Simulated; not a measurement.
# La6Sb2N6, r2SCAN: a self-consistent calculation at fixed positions

Program: an electronic-structure code (development build), plane waves with its own PAW datasets. The cell is a known structure type with other elements put in, then strained and with its atoms displaced. It was generated, and needn't be a real material.

## Input

Lengths are in Å, energies in eV and positions fractional. Keys for the starting density, mixing and convergence are left out.

```yaml
crystal:
  lattice:
    - [-0.024031, 3.93919, 0.018408]
    - [6.886311, -2.010152, -0.086811]
    - [-0.911557, 1.927001, -10.926186]
  atoms:
    - { symbol: La, position: [0.622435, 0.802214, 0.552347] }
    - { symbol: La, position: [0.36412, 0.219266, 0.444059] }
    - { symbol: La, position: [0.618123, 0.361028, 0.102693] }
    - { symbol: La, position: [0.396942, 0.657885, 0.900924] }
    - { symbol: La, position: [0.136831, 0.086247, 0.788204] }
    - { symbol: La, position: [0.852788, 0.911373, 0.211554] }
    - { symbol: Sb, position: [0.125026, 0.565866, 0.311961] }
    - { symbol: Sb, position: [0.879884, 0.433493, 0.675294] }
    - { symbol: "N", position: [0.192573, 0.958673, 0.598066] }
    - { symbol: "N", position: [0.816301, 0.026773, 0.411603] }
    - { symbol: "N", position: [0.432557, 0.07921, 0.201206] }
    - { symbol: "N", position: [0.57309, 0.932991, 0.791038] }
    - { symbol: "N", position: [0.14813, 0.306107, 0.979104] }
    - { symbol: "N", position: [0.853849, 0.70054, 0.014389] }
kpoints:
  mp_grid: { grid: [5, 3, 2], shift: [0.0, 0.5, 0.0] }
magnetization:
  spin_polarized: false
scf:
  occupations: { method: fermi_dirac, width: 0.0183 }
  lower_state_search: "off"
hamiltonian:
  pseudopotentials: { kind: paw }
  xc: r2scan
basis:
  ecutwfc: 500
```

## Result

- Free energy: -52907.8640 eV per cell, -3779.1331 eV per atom (its zero depends on the PAW datasets)
- Energy extrapolated to zero smearing: -52907.8566 eV per cell
- Valence electrons: 126
- k-points at the start of the run: 16
- Spin: not polarised

Electrons near each atom are the smooth valence density's integral over a sphere (radii in Å: La 1.40, Sb 1.40, N 1.02). The spheres may overlap, only waves up to 11 Å⁻¹ are summed, and the values aren't ionic charges.

| Atom | Electrons |
|---|---|
| La 1 | 8.47 |
| La 2 | 8.31 |
| La 3 | 8.39 |
| La 4 | 8.40 |
| La 5 | 8.57 |
| La 6 | 8.47 |
| Sb 7 | 13.16 |
| Sb 8 | 13.10 |
| N 9 | 4.89 |
| N 10 | 4.91 |
| N 11 | 4.85 |
| N 12 | 4.89 |
| N 13 | 4.71 |
| N 14 | 4.77 |

Long-wave Fourier components of the smooth valence density, as its integral over the cell times exp(-iG·r), in electrons:

| h k l | d, Å | Re | Im |
|---|---|---|---|
| 0 0 1 | 10.944 | -5.50 | -0.35 |
| 0 1 0 | 6.857 | -0.47 | 0.56 |
| 0 1 -1 | 6.005 | -7.70 | -0.90 |
| 0 1 1 | 5.634 | -6.27 | 2.34 |
| 0 0 2 | 5.472 | -8.61 | -1.40 |
| 0 1 -2 | 4.433 | 2.33 | -0.61 |
| 0 1 2 | 4.137 | -6.14 | 0.82 |
| 1 -1 1 | 3.750 | 4.72 | -1.14 |
| 1 0 0 | 3.736 | 6.48 | 0.14 |
| 1 -1 0 | 3.736 | -3.11 | 1.12 |
| 1 0 1 | 3.701 | -5.83 | 0.17 |
| 0 0 3 | 3.648 | 6.55 | 2.22 |
| 0 2 0 | 3.429 | 12.1 | 2.12 |
| 1 0 -1 | 3.390 | -1.78 | -0.09 |

This state isn't known to be the ground state.
